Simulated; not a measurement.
# Er2Mn2Sb2F2, a composed functional: a self-consistent calculation at fixed positions

Program: an electronic-structure code (development build), plane waves with its own PAW datasets. The cell is a known structure type with other elements put in, at an estimated volume. It was generated, and needn't be a real material.

## Input

Lengths are in Å, energies in eV and positions fractional. Keys for the starting density, mixing and convergence are left out.

```yaml
crystal:
  lattice:
    - [4.060432, 0.0, 0.0]
    - [0.0, 4.060432, 0.0]
    - [0.0, 0.0, 9.019968]
  atoms:
    - { symbol: Er, position: [0.5, 0.0, 0.16119] }
    - { symbol: Er, position: [0.0, 0.5, 0.83881] }
    - { symbol: Mn, position: [0.0, 0.0, 0.5] }
    - { symbol: Mn, position: [0.5, 0.5, 0.5] }
    - { symbol: Sb, position: [0.0, 0.5, 0.3411] }
    - { symbol: Sb, position: [0.5, 0.0, 0.6589] }
    - { symbol: F, position: [0.0, 0.0, 0.0] }
    - { symbol: F, position: [0.5, 0.5, 0.0] }
kpoints:
  mp_grid: { grid: [5, 5, 2], shift: [0.5, 0.5, 0.0] }
magnetization:
  spin_polarized: false
scf:
  occupations: { method: methfessel_paxton, width: 0.0829 }
hamiltonian:
  pseudopotentials: { kind: paw }
  xc: { exchange: r2scan, correlation: pbe }
basis:
  ecutwfc: 500
```

## Result

- Free energy: -46618.6503 eV per cell, -5827.3313 eV per atom (its zero depends on the PAW datasets)
- Energy extrapolated to zero smearing: -46618.6323 eV per cell
- Valence electrons: 118
- k-points at the start of the run: 26 (the crystal's symmetry wasn't imposed)
- Spin: not polarised

Electrons near each atom are the smooth valence density's integral over a sphere (radii in Å: Er 1.40, Mn 1.40, Sb 1.40, F 0.96). The spheres may overlap, only waves up to 11 Å⁻¹ are summed, and the values aren't ionic charges.

| Atom | Electrons |
|---|---|
| Er 1 | 19.84 |
| Er 2 | 19.84 |
| Mn 3 | 14.81 |
| Mn 4 | 14.81 |
| Sb 5 | 13.53 |
| Sb 6 | 13.53 |
| F 7 | 6.75 |
| F 8 | 6.75 |

Long-wave Fourier components of the smooth valence density, as its integral over the cell times exp(-iG·r), in electrons:

| h k l | d, Å | Re | Im |
|---|---|---|---|
| 0 0 1 | 9.020 | -8.37 | 0.00 |
| 0 0 2 | 4.510 | 12.6 | 0.00 |
| 0 1 1 | 3.703 | 0.00 | -10.2 |
| 0 1 -1 | 3.703 | 0.00 | 10.2 |
| 1 0 1 | 3.703 | 0.00 | 10.2 |
| 1 0 -1 | 3.703 | 0.00 | -10.2 |
| 0 1 2 | 3.018 | 0.00 | -42.4 |
| 0 1 -2 | 3.018 | 0.00 | 42.4 |
| 1 0 2 | 3.018 | 0.00 | 42.4 |
| 1 0 -2 | 3.018 | 0.00 | -42.4 |
| 0 0 3 | 3.007 | -21.2 | 0.00 |
| 1 1 0 | 2.871 | -14.5 | 0.00 |
| 1 -1 0 | 2.871 | -14.5 | 0.00 |
| 1 1 1 | 2.736 | -14.8 | 0.00 |

This state isn't known to be the ground state.
